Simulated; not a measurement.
# Ba2Au4C4, r2SCAN: a self-consistent calculation at fixed positions

Program: an electronic-structure code (development build), plane waves with its own PAW datasets. The cell is a known structure type with other elements put in, at an estimated volume. It was generated, and needn't be a real material.

## Input

Lengths are in Å, energies in eV and positions fractional. Keys for the starting density, mixing and convergence are left out.

```yaml
crystal:
  lattice:
    - [0.0, 5.774578, 0.0]
    - [5.774578, 0.0, 0.0]
    - [2.887289, 2.887289, -5.778085]
  atoms:
    - { symbol: Ba, position: [0.375, 0.625, 0.75] }
    - { symbol: Ba, position: [0.625, 0.375, 0.25] }
    - { symbol: Au, position: [0.0, 0.5, 0.5] }
    - { symbol: Au, position: [0.5, 0.0, 0.0] }
    - { symbol: Au, position: [0.0, 0.0, 0.5] }
    - { symbol: Au, position: [0.0, 0.0, 0.0] }
    - { symbol: C, position: [0.1303, 0.3803, 0.2394] }
    - { symbol: C, position: [0.3803, 0.1303, 0.7394] }
    - { symbol: C, position: [0.8697, 0.6197, 0.7606] }
    - { symbol: C, position: [0.6197, 0.8697, 0.2606] }
kpoints:
  mp_grid: { grid: [4, 4, 3], shift: [0.0, 0.0, 0.5] }
magnetization:
  spin_polarized: false
scf:
  occupations: { method: fermi_dirac }
  lower_state_search: "off"
hamiltonian:
  pseudopotentials: { kind: paw }
  xc: r2scan
basis:
  ecutwfc: 500
```

## Result

- Free energy: -65578.2929 eV per cell, -6557.8293 eV per atom (its zero depends on the PAW datasets)
- Energy extrapolated to zero smearing: -65578.1285 eV per cell
- Valence electrons: 112
- k-points at the start of the run: 17
- Spin: not polarised

Electrons near each atom are the smooth valence density's integral over a sphere (radii in Å: Ba 1.40, Au 1.40, C 1.06). The spheres may overlap, only waves up to 11 Å⁻¹ are summed, and the values aren't ionic charges.

| Atom | Electrons |
|---|---|
| Ba 1 | 7.43 |
| Ba 2 | 7.43 |
| Au 3 | 18.00 |
| Au 4 | 18.00 |
| Au 5 | 18.00 |
| Au 6 | 18.00 |
| C 7 | 3.55 |
| C 8 | 3.55 |
| C 9 | 3.55 |
| C 10 | 3.55 |

Long-wave Fourier components of the smooth valence density, as its integral over the cell times exp(-iG·r), in electrons:

| h k l | d, Å | Re | Im |
|---|---|---|---|
| 0 1 0 | 5.166 | 22.2 | 0.00 |
| 0 1 1 | 5.166 | 22.2 | 0.00 |
| 1 0 0 | 5.166 | 22.2 | 0.00 |
| 1 0 1 | 5.166 | -22.2 | 0.00 |
| 1 1 0 | 3.335 | -2.01 | 0.00 |
| 1 1 2 | 3.335 | 2.01 | 0.00 |
| 1 -1 1 | 3.335 | 2.01 | 0.00 |
| 1 -1 -1 | 3.335 | -2.01 | 0.00 |
| 0 1 2 | 3.204 | 29.1 | 0.00 |
| 0 1 -1 | 3.204 | 29.1 | 0.00 |
| 1 0 2 | 3.204 | 29.1 | 0.00 |
| 1 0 -1 | 3.204 | -29.1 | 0.00 |
| 0 0 2 | 2.889 | 30.0 | 0.00 |
| 0 2 1 | 2.887 | 15.1 | 0.00 |

This state isn't known to be the ground state.
